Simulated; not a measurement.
# Pd2S2, PBE: a self-consistent calculation at fixed positions

Program: an electronic-structure code (development build), plane waves with its own PAW datasets. The cell is a known structure type with other elements put in, at an estimated volume. It was generated, and needn't be a real material.

## Input

Lengths are in Å, energies in eV and positions fractional. Keys for the starting density, mixing and convergence are left out.

```yaml
crystal:
  lattice:
    - [5.38064319, 2.69032159, 2.69032159]
    - [2.69032159, 5.38064319, 2.69032159]
    - [2.69032159, 2.69032159, 5.38064319]
  atoms:
    - { symbol: Pd, position: [0.0, 0.0, 0.0], spin: 2.0 }
    - { symbol: Pd, position: [0.5, 0.5, 0.5], spin: 2.0 }
    - { symbol: S, position: [0.25, 0.25, 0.25] }
    - { symbol: S, position: [0.75, 0.75, 0.75] }
kpoints:
  mp_grid: { grid: [6, 6, 6], shift: [0.5, 0.5, 0.5] }
magnetization:
  spin_polarized: true
scf:
  occupations: { method: fermi_dirac }
hamiltonian:
  pseudopotentials: { kind: paw }
  xc: pbe
basis:
  ecutwfc: 420
```

## Result

- Free energy: -15749.7987 eV per cell, -3937.4497 eV per atom (its zero depends on the PAW datasets)
- Energy extrapolated to zero smearing: -15749.7617 eV per cell
- Valence electrons: 48
- k-points at the start of the run: 28
- Spin: collinear, with every site's spin moment under 0.01 μB

Electrons near each atom are the smooth valence density's integral over a sphere (radii in Å: Pd 1.40, S 1.32). The spheres may overlap, only waves up to 11 Å⁻¹ are summed, and the values aren't ionic charges.

| Atom | Electrons |
|---|---|
| Pd 1 | 16.97 |
| Pd 2 | 16.97 |
| S 3 | 5.11 |
| S 4 | 5.11 |

Long-wave Fourier components of the smooth valence density, as its integral over the cell times exp(-iG·r), in electrons:

| h k l | d, Å | Re | Im |
|---|---|---|---|
| 0 1 1 | 3.107 | 18.4 | 0.00 |
| 1 0 1 | 3.107 | 18.4 | 0.00 |
| 1 1 0 | 3.107 | 18.4 | 0.00 |
| 2 2 2 | 3.107 | 18.4 | 0.00 |
| 1 1 2 | 2.690 | 25.2 | 0.00 |
| 1 2 1 | 2.690 | 25.2 | 0.00 |
| 2 1 1 | 2.690 | 25.2 | 0.00 |
| 0 1 -1 | 1.902 | 15.0 | 0.00 |
| 1 0 -1 | 1.902 | 15.0 | 0.00 |
| 1 -1 0 | 1.902 | 15.0 | 0.00 |
| 2 3 3 | 1.902 | 15.0 | 0.00 |
| 3 3 2 | 1.902 | 15.0 | 0.00 |
| 3 2 3 | 1.902 | 15.0 | 0.00 |
| 0 2 0 | 1.622 | 9.91 | 0.00 |

This state isn't known to be the ground state.
